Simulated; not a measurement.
# Er2B6Mo2, PBE: a self-consistent calculation at fixed positions

Program: an electronic-structure code (development build), plane waves with its own PAW datasets. The cell is strained, with displaced atoms. It was generated, and needn't be a real material.

## Input

Lengths are in Å, energies in eV and positions fractional. Keys for the starting density, mixing and convergence are left out.

```yaml
crystal:
  lattice:
    - [6.848438, 0.016719, -0.079242]
    - [0.00776, 3.154569, -0.023471]
    - [-1.156046, -0.042041, 5.36628]
  atoms:
    - { symbol: Er, position: [0.266158, 0.240332, 0.794221] }
    - { symbol: Er, position: [0.72292, 0.743568, 0.16927] }
    - { symbol: B, position: [0.998742, 0.209795, 0.394739] }
    - { symbol: B, position: [0.00171, 0.806176, 0.59635] }
    - { symbol: Mo, position: [0.777177, 0.362899, 0.638694] }
    - { symbol: Mo, position: [0.232101, 0.761969, 0.281882] }
    - { symbol: B, position: [0.987537, 0.300793, 0.091979] }
    - { symbol: B, position: [0.982359, 0.695138, 0.909878] }
    - { symbol: B, position: [0.479325, 0.280603, 0.405836] }
    - { symbol: B, position: [0.537543, 0.72788, 0.614599] }
kpoints:
  mp_grid: { grid: [3, 6, 4], shift: [0.0, 0.5, 0.0] }
magnetization:
  spin_polarized: false
scf:
  occupations: { method: fermi_dirac }
  lower_state_search: "off"
hamiltonian:
  pseudopotentials: { kind: paw }
  xc: pbe
basis:
  ecutwfc: 420
```

## Result

- Free energy: -35021.7590 eV per cell, -3502.1759 eV per atom (its zero depends on the PAW datasets)
- Energy extrapolated to zero smearing: -35021.2611 eV per cell
- Valence electrons: 90
- k-points at the start of the run: 36
- Spin: not polarised

Electrons near each atom are the smooth valence density's integral over a sphere (radii in Å: Er 1.40, B 1.15, Mo 1.40). The spheres may overlap, only waves up to 11 Å⁻¹ are summed, and the values aren't ionic charges.

| Atom | Electrons |
|---|---|
| Er 1 | 20.29 |
| Er 2 | 20.33 |
| B 3 | 3.38 |
| B 4 | 3.36 |
| Mo 5 | 13.34 |
| Mo 6 | 12.84 |
| B 7 | 3.42 |
| B 8 | 3.42 |
| B 9 | 3.04 |
| B 10 | 3.09 |

Long-wave Fourier components of the smooth valence density, as its integral over the cell times exp(-iG·r), in electrons:

| h k l | d, Å | Re | Im |
|---|---|---|---|
| 1 0 0 | 6.678 | 3.33 | 0.47 |
| 0 0 1 | 5.352 | 1.10 | -0.69 |
| 1 0 -1 | 4.718 | -13.7 | -1.62 |
| 1 0 1 | 3.787 | 13.5 | 0.18 |
| 2 0 0 | 3.339 | -36.9 | -0.79 |
| 2 0 -1 | 3.166 | 3.83 | -2.37 |
| 0 1 0 | 3.154 | -5.10 | 1.95 |
| 1 1 0 | 2.854 | -16.0 | -8.00 |
| 1 -1 0 | 2.850 | 15.2 | -5.67 |
| 0 1 -1 | 2.735 | -29.8 | 7.72 |
| 0 1 1 | 2.700 | 33.1 | 2.32 |
| 1 0 -2 | 2.699 | -25.3 | 9.08 |
| 0 0 2 | 2.676 | -23.7 | -8.42 |
| 1 1 -1 | 2.639 | -15.5 | 6.76 |

This state isn't known to be the ground state.
